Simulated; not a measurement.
# Br6C2H2, r2SCAN: a self-consistent calculation at fixed positions

Program: an electronic-structure code (development build), plane waves with its own PAW datasets. The cell is a slab in vacuum. It was generated, and needn't be a real material.

## Input

Lengths are in Å, energies in eV and positions fractional. Keys for the starting density, mixing and convergence are left out.

```yaml
crystal:
  lattice:
    - [7.091676, 0.0, 0.0]
    - [0.008603, 6.285003, 0.0]
    - [0.0, 0.0, 15.203748]
  atoms:
    - { symbol: Br, position: [0.995732, 0.90767, 0.169115] }
    - { symbol: Br, position: [0.501242, 0.118627, 0.050202] }
    - { symbol: Br, position: [0.010416, 0.469494, 0.073048] }
    - { symbol: Br, position: [0.481786, 0.593799, 0.211003] }
    - { symbol: Br, position: [0.999716, 0.362927, 0.321607] }
    - { symbol: Br, position: [0.485349, 0.037597, 0.304161] }
    - { symbol: C, position: [0.086287, 0.758891, 0.065931] }
    - { symbol: C, position: [0.588492, 0.742229, 0.308812] }
    - { symbol: H, position: [0.221139, 0.746584, 0.059093] }
    - { symbol: H, position: [0.723383, 0.760346, 0.317008] }
kpoints:
  mp_grid: { grid: [3, 3, 1], shift: [0.0, 0.5, 0.0] }
magnetization:
  spin_polarized: false
scf:
  occupations: { method: fermi_dirac }
  lower_state_search: "off"
hamiltonian:
  pseudopotentials: { kind: paw }
  xc: r2scan
basis:
  ecutwfc: 500
```

## Result

- Free energy: -17285.5890 eV per cell, -1728.5589 eV per atom (its zero depends on the PAW datasets)
- Energy extrapolated to zero smearing: -17285.4313 eV per cell
- Valence electrons: 52
- k-points at the start of the run: 5
- Spin: not polarised

Electrons near each atom are the smooth valence density's integral over a sphere (radii in Å: Br 1.40, C 1.06, H 0.66). The spheres may overlap, only waves up to 11 Å⁻¹ are summed, and the values aren't ionic charges.

| Atom | Electrons |
|---|---|
| Br 1 | 6.07 |
| Br 2 | 5.89 |
| Br 3 | 6.11 |
| Br 4 | 6.08 |
| Br 5 | 5.89 |
| Br 6 | 6.02 |
| C 7 | 3.96 |
| C 8 | 3.88 |
| H 9 | 1.04 |
| H 10 | 1.02 |

Long-wave Fourier components of the smooth valence density, as its integral over the cell times exp(-iG·r), in electrons:

| h k l | d, Å | Re | Im |
|---|---|---|---|
| 0 0 1 | 15.204 | 14.9 | -36.4 |
| 0 0 2 | 7.602 | -8.48 | -7.88 |
| 1 0 0 | 7.092 | 0.08 | -1.33 |
| 1 0 1 | 6.427 | 4.38 | -2.12 |
| 1 0 -1 | 6.427 | 3.77 | -4.99 |
| 0 1 0 | 6.285 | 0.57 | 3.86 |
| 0 1 1 | 5.808 | 4.69 | 2.04 |
| 0 1 -1 | 5.808 | -3.94 | 2.34 |
| 1 0 2 | 5.186 | 1.72 | -8.78 |
| 1 0 -2 | 5.186 | 8.81 | 3.11 |
| 0 0 3 | 5.068 | 9.91 | -3.48 |
| 0 1 2 | 4.844 | 4.81 | -3.82 |
| 0 1 -2 | 4.844 | -4.59 | -4.22 |
| 1 1 0 | 4.707 | -8.05 | 0.11 |

This state isn't known to be the ground state.
